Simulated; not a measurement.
# TbAg, r2SCAN: a self-consistent calculation at fixed positions

Program: an electronic-structure code (development build), plane waves with its own PAW datasets. The cell matches entry 1509555 of the Crystallography Open Database, at 0.976 times its volume per atom.

## Input

Lengths are in Å, energies in eV and positions fractional. Keys for the starting density, mixing and convergence are left out.

```yaml
crystal:
  lattice:
    - [3.58334973, 0.0, 0.0]
    - [0.0, 3.58334973, 0.0]
    - [0.0, 0.0, 3.59723869]
  atoms:
    - { symbol: Tb, position: [0.5, 0.5, 0.5] }
    - { symbol: Ag, position: [0.0, 0.0, 0.0] }
kpoints:
  mp_grid: { grid: [5, 5, 5], shift: [0.0, 0.0, 0.5] }
magnetization:
  spin_polarized: false
scf:
  occupations: { method: fermi_dirac }
  lower_state_search: "off"
hamiltonian:
  pseudopotentials: { kind: paw }
  xc: r2scan
basis:
  ecutwfc: 500
```

## Result

- Free energy: -17554.9270 eV per cell, -8777.4635 eV per atom (its zero depends on the PAW datasets)
- Energy extrapolated to zero smearing: -17554.7695 eV per cell
- Valence electrons: 38
- k-points at the start of the run: 18
- Spin: not polarised

Electrons near each atom are the smooth valence density's integral over a sphere (radii in Å: Tb 1.40, Ag 1.40). The spheres may overlap, only waves up to 11 Å⁻¹ are summed, and the values aren't ionic charges.

| Atom | Electrons |
|---|---|
| Tb 1 | 16.85 |
| Ag 2 | 18.21 |

Long-wave Fourier components of the smooth valence density, as the integral over the cell of the density times exp(-iG·r), in electrons:

| h k l | d, Å | Re | Im |
|---|---|---|---|
| 0 0 1 | 3.597 | 1.08 | 0.00 |
| 0 1 0 | 3.583 | 1.09 | 0.00 |
| 1 0 0 | 3.583 | 1.09 | 0.00 |
| 0 1 1 | 2.539 | 21.1 | 0.00 |
| 0 1 -1 | 2.539 | 21.1 | 0.00 |
| 1 0 1 | 2.539 | 21.1 | 0.00 |
| 1 0 -1 | 2.539 | 21.1 | 0.00 |
| 1 1 0 | 2.534 | 21.0 | 0.00 |
| 1 -1 0 | 2.534 | 21.0 | 0.00 |
| 1 1 1 | 2.071 | 0.48 | 0.00 |
| 1 1 -1 | 2.071 | 0.48 | 0.00 |
| 1 -1 1 | 2.071 | 0.48 | 0.00 |
| 1 -1 -1 | 2.071 | 0.48 | 0.00 |
| 0 0 2 | 1.799 | 13.7 | 0.00 |

A later search on this cell and these settings reached a state 498 meV per atom lower, so the state above isn't the ground state. Spin polarisation was switched off, and a magnetic state may lie much lower.
